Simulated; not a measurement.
# OTe2, PBE: a self-consistent calculation at fixed positions

Program: an electronic-structure code (development build), plane waves with its own PAW datasets. The cell is a known structure type with other elements put in, then strained and with its atoms displaced. It was generated, and needn't be a real material.

## Input

Lengths are in Å, energies in eV and positions fractional. Keys for the starting density, mixing and convergence are left out.

```yaml
crystal:
  lattice:
    - [3.676022, 0.119624, -0.054903]
    - [-1.734413, 3.158338, 0.006379]
    - [-1.886475, 0.976122, 5.877595]
  atoms:
    - { symbol: O, position: [0.994681, 0.992332, 0.998538] }
    - { symbol: Te, position: [0.251708, 0.753638, 0.748181] }
    - { symbol: Te, position: [0.760737, 0.255926, 0.245354] }
kpoints:
  mp_grid: { grid: [6, 6, 3], shift: [0.0, 0.0, 0.5] }
magnetization:
  spin_polarized: false
scf:
  occupations: { method: fermi_dirac }
  lower_state_search: "off"
hamiltonian:
  pseudopotentials: { kind: paw }
  xc: pbe
basis:
  ecutwfc: 420
```

## Result

- Free energy: -14523.4796 eV per cell, -4841.1599 eV per atom (its zero depends on the PAW datasets)
- Energy extrapolated to zero smearing: -14523.4312 eV per cell
- Valence electrons: 38
- k-points at the start of the run: 56
- Spin: not polarised

Electrons near each atom are the smooth valence density's integral over a sphere (radii in Å: O 0.95, Te 1.40). The spheres may overlap, only waves up to 11 Å⁻¹ are summed, and the values aren't ionic charges.

| Atom | Electrons |
|---|---|
| O 1 | 5.41 |
| Te 2 | 13.77 |
| Te 3 | 13.77 |

Long-wave Fourier components of the smooth valence density, as its integral over the cell times exp(-iG·r), in electrons:

| h k l | d, Å | Re | Im |
|---|---|---|---|
| 0 0 1 | 5.855 | 5.73 | 0.06 |
| 1 0 0 | 3.205 | 5.11 | 0.11 |
| 0 1 0 | 3.167 | 4.37 | 0.20 |
| 1 0 -1 | 3.103 | -14.6 | 1.24 |
| 1 -1 -1 | 3.064 | 3.86 | -0.09 |
| 0 1 1 | 3.006 | -14.2 | 0.43 |
| 0 0 2 | 2.928 | -13.8 | -0.66 |
| 1 -1 0 | 2.908 | -13.7 | 0.10 |
| 0 1 -1 | 2.607 | 20.2 | -0.66 |
| 1 0 1 | 2.589 | 20.1 | -0.13 |
| 1 -1 -2 | 2.556 | 19.9 | -0.92 |
| 1 0 -2 | 2.435 | 3.04 | 0.10 |
| 0 1 2 | 2.357 | 3.44 | 0.23 |
| 1 -1 1 | 2.304 | 3.67 | -0.02 |

This state isn't known to be the ground state.
